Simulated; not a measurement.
# Br8V2, PBE0: a self-consistent calculation at fixed positions

Program: an electronic-structure code (development build), plane waves with its own PAW datasets. The cell is a known structure type with other elements put in, at an estimated volume. It was generated, and needn't be a real material.

## Input

Lengths are in Å, energies in eV and positions fractional. Keys for the starting density, mixing and convergence are left out.

```yaml
crystal:
  lattice:
    - [0.0, 7.192848, 0.0]
    - [4.13429, -3.596424, 4.663301]
    - [4.446947, 3.596424, -4.663301]
  atoms:
    - { symbol: Br, position: [0.66734, 0.19182, 0.85714] }
    - { symbol: Br, position: [0.33266, 0.80818, 0.14286] }
    - { symbol: Br, position: [0.26673, 0.7441, 0.69806] }
    - { symbol: Br, position: [0.22069, 0.2559, 0.30194] }
    - { symbol: Br, position: [0.73327, 0.2559, 0.30194] }
    - { symbol: Br, position: [0.77931, 0.7441, 0.69806] }
    - { symbol: Br, position: [0.2132, 0.24133, 0.81493] }
    - { symbol: Br, position: [0.7868, 0.75867, 0.18507] }
    - { symbol: V, position: [0.22198, 0.0, 0.0] }
    - { symbol: V, position: [0.77802, 0.0, 0.0] }
kpoints:
  mp_grid: { grid: [2, 2, 2], shift: [0, 0, 0] }
magnetization:
  spin_polarized: false
scf:
  occupations: { method: fermi_dirac }
hamiltonian:
  pseudopotentials: { kind: paw }
  xc: pbe0
basis:
  ecutwfc: 420
```

## Result

The hybrid ran on the mesh above. Its free energy and density were then corrected to a 3×3×3 mesh, by adding the change that a PBE run showed between the two meshes.

- Free energy: -28108.7526 eV per cell, -2810.8753 eV per atom (its zero depends on the PAW datasets)
- Valence electrons: 82
- k-points at the start of the run: 6
- Spin: not polarised

Electrons near each atom are the smooth valence density's integral over a sphere (radii in Å: Br 1.40, V 1.40). The spheres may overlap, only waves up to 11 Å⁻¹ are summed, and the values aren't ionic charges.

| Atom | Electrons |
|---|---|
| Br 1 | 6.11 |
| Br 2 | 6.11 |
| Br 3 | 6.06 |
| Br 4 | 6.06 |
| Br 5 | 6.06 |
| Br 6 | 6.06 |
| Br 7 | 6.05 |
| Br 8 | 6.05 |
| V 9 | 12.02 |
| V 10 | 12.02 |

Long-wave Fourier components of the smooth valence density, as its integral over the cell times exp(-iG·r), in electrons:

| h k l | d, Å | Re | Im |
|---|---|---|---|
| 0 0 1 | 6.421 | 27.1 | 0.00 |
| 0 1 0 | 6.210 | 26.5 | 0.00 |
| 1 0 0 | 5.696 | 1.82 | 0.00 |
| 1 -1 1 | 5.696 | 1.82 | 0.00 |
| 1 0 1 | 5.511 | 3.53 | 0.00 |
| 1 -1 0 | 5.511 | 3.53 | 0.00 |
| 0 1 -1 | 4.663 | 25.7 | 0.00 |
| 0 1 1 | 4.288 | 19.6 | 0.00 |
| 1 0 -1 | 3.598 | -0.28 | 0.00 |
| 1 -1 2 | 3.598 | -0.28 | 0.00 |
| 2 -1 1 | 3.596 | -16.9 | 0.00 |
| 1 1 0 | 3.523 | 0.86 | 0.00 |
| 1 -2 1 | 3.523 | 0.86 | 0.00 |
| 1 0 2 | 3.460 | 1.31 | 0.00 |

This state isn't known to be the ground state.
